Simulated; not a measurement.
# Br2Cl4Cs2Pd, a composed functional: a self-consistent calculation at fixed positions

Program: an electronic-structure code (development build), plane waves with its own PAW datasets. The cell is a known structure type with other elements put in, then strained and with its atoms displaced. It was generated, and needn't be a real material.

## Input

Lengths are in Å, energies in eV and positions fractional. Keys for the starting density, mixing and convergence are left out.

```yaml
crystal:
  lattice:
    - [-4.086067, 3.985793, 4.489217]
    - [4.034082, -4.037594, 4.489051]
    - [4.054391, 4.005918, -4.536152]
  atoms:
    - { symbol: Br, position: [0.321885, 0.376786, 0.982721] }
    - { symbol: Br, position: [0.668884, 0.722966, 0.05951] }
    - { symbol: Cl, position: [0.249565, 0.194244, 0.427202] }
    - { symbol: Cl, position: [0.226502, 0.805194, 0.976297] }
    - { symbol: Cl, position: [0.81765, 0.822155, 0.60195] }
    - { symbol: Cl, position: [0.808783, 0.223209, 0.008844] }
    - { symbol: Cs, position: [0.762004, 0.249892, 0.530843] }
    - { symbol: Cs, position: [0.27491, 0.770059, 0.534061] }
    - { symbol: Pd, position: [0.964624, 0.97284, 0.947979] }
kpoints:
  mp_grid: { grid: [2, 2, 2], shift: [0, 0, 0] }
magnetization:
  spin_polarized: false
scf:
  occupations: { method: fermi_dirac, width: 0.0219 }
hamiltonian:
  pseudopotentials: { kind: paw }
  xc:
    exchange: pbe
    correlation: pbe
    exx: { coeff: 0.483, omega: 0.126 }
basis:
  ecutwfc: 420
```

## Result

The hybrid ran on the mesh above. Its free energy and density were then corrected to a 3×3×3 mesh, by adding the change that a PBE run showed between the two meshes.

- Free energy: -28243.6647 eV per cell, -3138.1850 eV per atom (its zero depends on the PAW datasets)
- Valence electrons: 78
- k-points at the start of the run: 8
- Spin: not polarised

Electrons near each atom are the smooth valence density's integral over a sphere (radii in Å: Br 1.40, Cl 1.28, Cs 1.40, Pd 1.40). The spheres may overlap, only waves up to 11 Å⁻¹ are summed, and the values aren't ionic charges.

| Atom | Electrons |
|---|---|
| Br 1 | 5.80 |
| Br 2 | 5.82 |
| Cl 3 | 6.20 |
| Cl 4 | 6.22 |
| Cl 5 | 6.60 |
| Cl 6 | 6.24 |
| Cs 7 | 6.70 |
| Cs 8 | 6.69 |
| Pd 9 | 17.51 |

Long-wave Fourier components of the smooth valence density, as its integral over the cell times exp(-iG·r), in electrons:

| h k l | d, Å | Re | Im |
|---|---|---|---|
| 1 0 -1 | 6.044 | 14.7 | -3.50 |
| 0 1 -1 | 6.004 | 13.6 | -1.61 |
| 0 1 0 | 5.974 | 19.2 | 3.59 |
| 1 0 0 | 5.934 | 15.2 | 2.34 |
| 1 -1 0 | 5.707 | 14.3 | 3.46 |
| 0 0 1 | 5.662 | 14.4 | 7.63 |
| 1 1 -1 | 4.489 | 21.0 | -3.09 |
| 1 -1 -1 | 4.044 | 13.7 | 2.47 |
| 1 -1 1 | 3.996 | 12.9 | 6.37 |
| 1 1 -2 | 3.546 | 19.8 | -3.39 |
| 0 2 -1 | 3.528 | 19.9 | 3.52 |
| 2 0 -1 | 3.528 | 18.6 | 0.10 |
| 1 1 0 | 3.490 | 17.1 | 4.85 |
| 2 -1 -1 | 3.363 | 7.51 | -2.90 |

This state isn't known to be the ground state.
